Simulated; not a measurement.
# H8N4YbLi3, a composed functional: a self-consistent calculation at fixed positions

Program: an electronic-structure code (development build), plane waves with its own PAW datasets. The cell is a crystal's, with a point defect. It was generated, and needn't be a real material.

## Input

Lengths are in Å, energies in eV and positions fractional. Keys for the starting density, mixing and convergence are left out.

```yaml
crystal:
  lattice:
    - [0.048919, 4.9616, 0.004844]
    - [4.981677, 0.048919, 0.05453]
    - [2.459653, 2.500317, -5.238998]
  atoms:
    - { symbol: H, position: [0.468421, 0.495626, 0.768499] }
    - { symbol: H, position: [0.483869, 0.24343, 0.244104] }
    - { symbol: H, position: [0.787353, 0.726892, 0.744521] }
    - { symbol: H, position: [0.255248, 0.477872, 0.254908] }
    - { symbol: "N", position: [0.364738, 0.328508, 0.767902] }
    - { symbol: "N", position: [0.654377, 0.140357, 0.216405] }
    - { symbol: "N", position: [0.882568, 0.898189, 0.77307] }
    - { symbol: "N", position: [0.106924, 0.641051, 0.25623] }
    - { symbol: Yb, position: [0.996149, 0.985479, 0.010386] }
    - { symbol: Li, position: [0.765007, 0.264319, 0.509726] }
    - { symbol: Li, position: [0.483216, 0.006992, 0.999681] }
    - { symbol: Li, position: [0.004735, 0.506439, 0.033175] }
    - { symbol: H, position: [0.269562, 0.434358, 0.619288] }
    - { symbol: H, position: [0.575209, 0.922221, 0.38421] }
    - { symbol: H, position: [0.09332, 0.970394, 0.610324] }
    - { symbol: H, position: [0.058531, 0.680614, 0.365621] }
kpoints:
  mp_grid: { grid: [4, 4, 4], shift: [0.5, 0.0, 0.0] }
magnetization:
  spin_polarized: false
scf:
  occupations: { method: fermi_dirac }
  lower_state_search: standard
hamiltonian:
  pseudopotentials: { kind: paw }
  xc: { exchange: r2scan, correlation: pbesol }
total_charge: 1
basis:
  ecutwfc: 500
```

## Result

- Free energy: -16115.6027 eV per cell, -1007.2252 eV per atom (its zero depends on the PAW datasets)
- Energy extrapolated to zero smearing: -16115.5849 eV per cell
- Valence electrons: 60
- k-points at the start of the run: 32
- Spin: not polarised

Electrons near each atom are the smooth valence density's integral over a sphere (radii in Å: H 0.66, N 1.02, Yb 1.40, Li 1.40). The spheres may overlap, only waves up to 11 Å⁻¹ are summed, and the values aren't ionic charges.

| Atom | Electrons |
|---|---|
| H 1 | 1.02 |
| H 2 | 1.06 |
| H 3 | 0.85 |
| H 4 | 0.85 |
| N 5 | 5.28 |
| N 6 | 5.34 |
| N 7 | 5.30 |
| N 8 | 5.65 |
| Yb 9 | 23.03 |
| Li 10 | 2.94 |
| Li 11 | 3.38 |
| Li 12 | 3.27 |
| H 13 | 0.75 |
| H 14 | 0.80 |
| H 15 | 0.87 |
| H 16 | 1.70 |

Long-wave Fourier components of the smooth valence density, as its integral over the cell times exp(-iG·r), in electrons:

| h k l | d, Å | Re | Im |
|---|---|---|---|
| 0 0 1 | 5.268 | 22.9 | -1.77 |
| 0 1 0 | 4.540 | 20.0 | -1.00 |
| 1 0 0 | 4.491 | 20.6 | 1.73 |
| 1 0 1 | 4.485 | 19.0 | -2.46 |
| 0 1 1 | 4.465 | 21.5 | 2.90 |
| 1 1 1 | 3.550 | 13.8 | 1.98 |
| 1 -1 0 | 3.481 | 12.8 | -2.53 |
| 1 1 0 | 2.966 | 14.5 | 17.5 |
| 1 -1 1 | 2.923 | 14.7 | 13.3 |
| 1 1 2 | 2.921 | 13.6 | -15.7 |
| 0 1 -1 | 2.900 | 16.0 | 1.83 |
| 1 -1 -1 | 2.886 | 14.7 | -16.1 |
| 1 0 -1 | 2.869 | 14.9 | 1.24 |
| 1 0 2 | 2.864 | 16.5 | -0.08 |

This state isn't known to be the ground state.
